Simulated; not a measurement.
# MgAs2Ru2O8, a composed functional: a self-consistent calculation at fixed positions

Program: an electronic-structure code (development build), plane waves with its own PAW datasets. The cell is a known structure type with other elements put in, at an estimated volume. It was generated, and needn't be a real material.

## Input

Lengths are in Å, energies in eV and positions fractional. Keys for the starting density, mixing and convergence are left out.

```yaml
crystal:
  lattice:
    - [4.79942171, 0.0, 0.0]
    - [-2.39971086, 4.15642554, 0.0]
    - [-2.39971086, 1.38547485, 7.63831124]
  atoms:
    - { symbol: Mg, position: [0.0, 0.0, 0.0] }
    - { symbol: As, position: [0.427, 0.573, 0.281] }
    - { symbol: As, position: [0.573, 0.427, 0.719] }
    - { symbol: Ru, position: [0.167, 0.833, 0.501] }
    - { symbol: Ru, position: [0.833, 0.167, 0.499] }
    - { symbol: O, position: [0.355, 0.645, 0.065] }
    - { symbol: O, position: [0.645, 0.355, 0.935] }
    - { symbol: O, position: [0.441, 0.215, 0.339] }
    - { symbol: O, position: [0.785, 0.887, 0.339] }
    - { symbol: O, position: [0.113, 0.559, 0.339] }
    - { symbol: O, position: [0.559, 0.785, 0.661] }
    - { symbol: O, position: [0.215, 0.113, 0.661] }
    - { symbol: O, position: [0.887, 0.441, 0.661] }
kpoints:
  mp_grid: { grid: [5, 5, 3], shift: [0.5, 0.5, 0.0] }
magnetization:
  spin_polarized: false
scf:
  occupations: { method: fermi_dirac }
  lower_state_search: "off"
hamiltonian:
  pseudopotentials: { kind: paw }
  xc: { exchange: { pbe: 0.64, b88: 0.36 }, correlation: lda }
basis:
  ecutwfc: 420
```

## Result

- Free energy: -28191.9453 eV per cell, -2168.6112 eV per atom (its zero depends on the PAW datasets)
- Energy extrapolated to zero smearing: -28191.8794 eV per cell
- Valence electrons: 120
- k-points at the start of the run: 38
- Spin: not polarised

Electrons near each atom are the smooth valence density's integral over a sphere (radii in Å: Mg 1.40, As 1.40, Ru 1.40, O 0.95). The spheres may overlap, only waves up to 11 Å⁻¹ are summed, and the values aren't ionic charges.

| Atom | Electrons |
|---|---|
| Mg 1 | 8.40 |
| As 2 | 17.19 |
| As 3 | 17.19 |
| Ru 4 | 15.95 |
| Ru 5 | 15.95 |
| O 6 | 5.78 |
| O 7 | 5.78 |
| O 8 | 5.94 |
| O 9 | 5.94 |
| O 10 | 5.94 |
| O 11 | 5.94 |
| O 12 | 5.94 |
| O 13 | 5.94 |

Long-wave Fourier components of the smooth valence density, as its integral over the cell times exp(-iG·r), in electrons:

| h k l | d, Å | Re | Im |
|---|---|---|---|
| 0 0 1 | 7.638 | -33.0 | 0.00 |
| 0 1 0 | 4.090 | -6.92 | 0.00 |
| 1 0 0 | 4.090 | -6.92 | 0.00 |
| 1 -1 -1 | 4.090 | -6.92 | 0.00 |
| 0 1 1 | 3.907 | 7.05 | 0.00 |
| 1 -1 0 | 3.907 | 7.05 | 0.00 |
| 1 0 -1 | 3.907 | 7.05 | 0.00 |
| 0 0 2 | 3.819 | 3.91 | 0.00 |
| 0 1 -1 | 3.364 | -17.7 | 0.00 |
| 1 -1 -2 | 3.364 | -17.7 | 0.00 |
| 1 0 1 | 3.364 | -17.7 | 0.00 |
| 0 1 2 | 3.079 | 31.2 | 0.00 |
| 1 0 -2 | 3.079 | 31.2 | 0.00 |
| 1 -1 1 | 3.079 | 31.2 | 0.00 |

This state isn't known to be the ground state.
